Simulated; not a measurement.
# Rh2Ho2, PBE +U: a self-consistent calculation at fixed positions

Program: an electronic-structure code (development build), plane waves with its own PAW datasets. The cell matches entry 1523385 of the Crystallography Open Database, at 1.022 times its volume per atom.

## Input

Lengths are in Å, energies in eV and positions fractional. Keys for the starting density, mixing and convergence are left out.

```yaml
crystal:
  lattice:
    - [3.4013145, 0.0, 3.4013145]
    - [0.0, 3.4013145, 0.0]
    - [3.4013145, 0.0, -3.4013145]
  atoms:
    - { symbol: Rh, position: [0.0, 0.5, 0.5], spin: 1.0 }
    - { symbol: Rh, position: [0.5, 0.5, 0.0], spin: 1.0 }
    - { symbol: Ho, position: [0.0, 0.0, 0.0], spin: 4.0 }
    - { symbol: Ho, position: [0.5, 0.0, 0.5], spin: 4.0 }
kpoints:
  mp_grid: { grid: [4, 5, 4], shift: [0.0, 0.0, 0.0] }
magnetization:
  spin_polarized: true
scf:
  occupations: { method: fermi_dirac }
hamiltonian:
  pseudopotentials: { kind: paw }
  xc: pbe
  hubbard:
    projectors: all-electron-ortho-atomic
    sites: [{ species: Ho, l: f, u_eff: 4.1 }]
basis:
  ecutwfc: 420
```

## Result

- Free energy: -35446.5914 eV per cell, -8861.6478 eV per atom (its zero depends on the PAW datasets)
- Energy extrapolated to zero smearing: -35446.5589 eV per cell
- Valence electrons: 76
- k-points at the start of the run: 42 (the crystal's symmetry wasn't imposed)
- Spin: collinear
- Total spin moment of the cell: about 8.0 μB

Electrons near each atom are the smooth valence density's integral over a sphere (radii in Å: Rh 1.40, Ho 1.40). The spheres may overlap, only waves up to 11 Å⁻¹ are summed, and the values aren't ionic charges. The spin moments are the program's own, from other spheres that don't overlap.

| Atom | Electrons | Spin moment, μB |
|---|---|---|
| Rh 1 | 16.23 | -0.03 |
| Rh 2 | 16.23 | -0.03 |
| Ho 3 | 18.92 | 4.00 |
| Ho 4 | 18.92 | 4.00 |

Long-wave Fourier components of the smooth valence density, as its integral over the cell times exp(-iG·r), in electrons:

| h k l | d, Å | Re | Im |
|---|---|---|---|
| 1 0 1 | 3.401 | 5.40 | 0.00 |
| 0 1 0 | 3.401 | 5.40 | 0.00 |
| 1 0 -1 | 3.401 | 5.40 | 0.00 |
| 1 1 1 | 2.405 | 39.5 | 0.00 |
| 1 -1 1 | 2.405 | 39.5 | 0.00 |
| 2 0 0 | 2.405 | 39.5 | 0.00 |
| 0 0 2 | 2.405 | 39.5 | 0.00 |
| 1 1 -1 | 2.405 | 39.5 | 0.00 |
| 1 -1 -1 | 2.405 | 39.5 | 0.00 |
| 2 1 0 | 1.964 | 5.29 | 0.00 |
| 2 -1 0 | 1.964 | 5.29 | 0.00 |
| 0 1 2 | 1.964 | 5.29 | 0.00 |
| 0 1 -2 | 1.964 | 5.29 | 0.00 |
| 2 0 2 | 1.701 | 24.7 | 0.00 |

This state isn't known to be the ground state. An open f shell has many self-consistent states, and a run often ends in a higher one.
